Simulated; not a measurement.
# F6CdTi, PBEsol: a self-consistent calculation at fixed positions

Program: an electronic-structure code (development build), plane waves with its own PAW datasets. The cell matches entry 1527894 of the Crystallography Open Database, at 1.000 times its volume per atom.

## Input

Lengths are in Å, energies in eV and positions fractional. Keys for the starting density, mixing and convergence are left out.

```yaml
crystal:
  lattice:
    - [5.360398, 0.0, 0.0]
    - [-2.680199, 4.642245, 0.0]
    - [-2.680199, 1.547415, 4.730352]
  atoms:
    - { symbol: F, position: [0.385, 0.96, 0.21] }
    - { symbol: F, position: [0.04, 0.215, 0.21] }
    - { symbol: F, position: [0.785, 0.615, 0.21] }
    - { symbol: F, position: [0.615, 0.04, 0.79] }
    - { symbol: F, position: [0.96, 0.785, 0.79] }
    - { symbol: F, position: [0.215, 0.385, 0.79] }
    - { symbol: Cd, position: [0.0, 0.0, 0.0] }
    - { symbol: Ti, position: [0.5, 0.5, 0.5] }
kpoints:
  mp_grid: { grid: [4, 4, 4], shift: [0.0, 0.0, 0.0] }
magnetization:
  spin_polarized: false
scf:
  occupations: { method: cold, width: 0.0118 }
  lower_state_search: "off"
hamiltonian:
  pseudopotentials: { kind: paw }
  xc: pbesol
basis:
  ecutwfc: 420
```

## Result

- Free energy: -15455.9022 eV per cell, -1931.9878 eV per atom (its zero depends on the PAW datasets)
- Energy extrapolated to zero smearing: -15455.9022 eV per cell
- Valence electrons: 74
- k-points at the start of the run: 14
- Spin: not polarised

Electrons near each atom are the smooth valence density's integral over a sphere (radii in Å: F 0.96, Cd 1.40, Ti 1.40). The spheres may overlap, only waves up to 11 Å⁻¹ are summed, and the values aren't ionic charges.

| Atom | Electrons |
|---|---|
| F 1 | 6.68 |
| F 2 | 6.68 |
| F 3 | 6.68 |
| F 4 | 6.68 |
| F 5 | 6.68 |
| F 6 | 6.68 |
| Cd 7 | 20.34 |
| Ti 8 | 9.96 |

Long-wave Fourier components of the smooth valence density, as its integral over the cell times exp(-iG·r), in electrons:

| h k l | d, Å | Re | Im |
|---|---|---|---|
| 0 0 1 | 4.730 | 17.0 | 0.00 |
| 0 1 0 | 4.412 | 12.9 | 0.00 |
| 1 0 0 | 4.412 | 12.9 | 0.00 |
| 1 -1 -1 | 4.412 | 12.9 | 0.00 |
| 0 1 1 | 3.885 | 24.0 | 0.00 |
| 1 0 -1 | 3.885 | 24.0 | 0.00 |
| 1 -1 0 | 3.885 | 24.0 | 0.00 |
| 0 1 -1 | 2.819 | 21.4 | 0.00 |
| 1 0 1 | 2.819 | 21.4 | 0.00 |
| 1 -1 -2 | 2.819 | 21.4 | 0.00 |
| 1 1 0 | 2.680 | 4.52 | 0.00 |
| 1 -2 -1 | 2.680 | 4.52 | 0.00 |
| 2 -1 -1 | 2.680 | 4.52 | 0.00 |
| 0 1 2 | 2.421 | 1.45 | 0.00 |

This state isn't known to be the ground state.
